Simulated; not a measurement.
# Ge4Os2, a composed functional: a self-consistent calculation at fixed positions

Program: an electronic-structure code (development build), plane waves with its own PAW datasets. The cell is a known structure type with other elements put in, then strained and with its atoms displaced. It was generated, and needn't be a real material.

## Input

Lengths are in Å, energies in eV and positions fractional. Keys for the starting density, mixing and convergence are left out.

```yaml
crystal:
  lattice:
    - [-2.94144, 2.940456, 2.623559]
    - [2.938853, -2.956488, 2.638648]
    - [2.965686, 2.980734, -2.641551]
  atoms:
    - { symbol: Ge, position: [0.699724, 0.17555, 0.84182] }
    - { symbol: Ge, position: [0.123579, 0.302825, 0.479903] }
    - { symbol: Ge, position: [0.380114, 0.791781, 0.203036] }
    - { symbol: Ge, position: [0.783031, 0.666089, 0.460467] }
    - { symbol: Os, position: [0.208859, 0.245571, 0.965356] }
    - { symbol: Os, position: [0.715104, 0.76364, 0.013063] }
kpoints:
  mp_grid: { grid: [3, 3, 3], shift: [0, 0, 0] }
magnetization:
  spin_polarized: false
scf:
  occupations: { method: fermi_dirac }
hamiltonian:
  pseudopotentials: { kind: paw }
  xc: { exchange: pbe, correlation: pbe, exx: { coeff: 0.108 } }
basis:
  ecutwfc: 420
```

## Result

The hybrid ran on the mesh above. Its free energy and density were then corrected to a 5×5×4 mesh, by adding the change that a PBE run showed between the two meshes.

- Free energy: -39944.7315 eV per cell, -6657.4553 eV per atom (its zero depends on the PAW datasets)
- Valence electrons: 88
- k-points at the start of the run: 14
- Spin: not polarised

Electrons near each atom are the smooth valence density's integral over a sphere (radii in Å: Ge 1.40, Os 1.40). The spheres may overlap, only waves up to 11 Å⁻¹ are summed, and the values aren't ionic charges.

| Atom | Electrons |
|---|---|
| Ge 1 | 13.42 |
| Ge 2 | 13.27 |
| Ge 3 | 13.81 |
| Ge 4 | 13.36 |
| Os 5 | 15.61 |
| Os 6 | 15.59 |

Long-wave Fourier components of the smooth valence density, as its integral over the cell times exp(-iG·r), in electrons:

| h k l | d, Å | Re | Im |
|---|---|---|---|
| 0 0 1 | 4.198 | 10.7 | -3.98 |
| 1 -1 0 | 4.164 | 15.2 | 16.6 |
| 0 1 -1 | 3.945 | -9.16 | -4.18 |
| 1 0 -1 | 3.930 | -2.87 | -3.07 |
| 0 1 0 | 3.927 | 0.03 | -0.10 |
| 1 0 0 | 3.921 | -0.88 | 6.07 |
| 1 -1 1 | 2.961 | 1.60 | 3.53 |
| 1 -1 -1 | 2.952 | -4.21 | 6.07 |
| 1 1 -1 | 2.631 | 19.1 | 1.19 |
| 0 1 -2 | 2.376 | -22.8 | -3.97 |
| 1 0 -2 | 2.371 | 22.2 | -0.71 |
| 1 0 1 | 2.365 | -19.1 | 3.76 |
| 0 1 1 | 2.364 | 26.8 | 1.62 |
| 1 -2 1 | 2.363 | 25.8 | -3.56 |

This state isn't known to be the ground state.
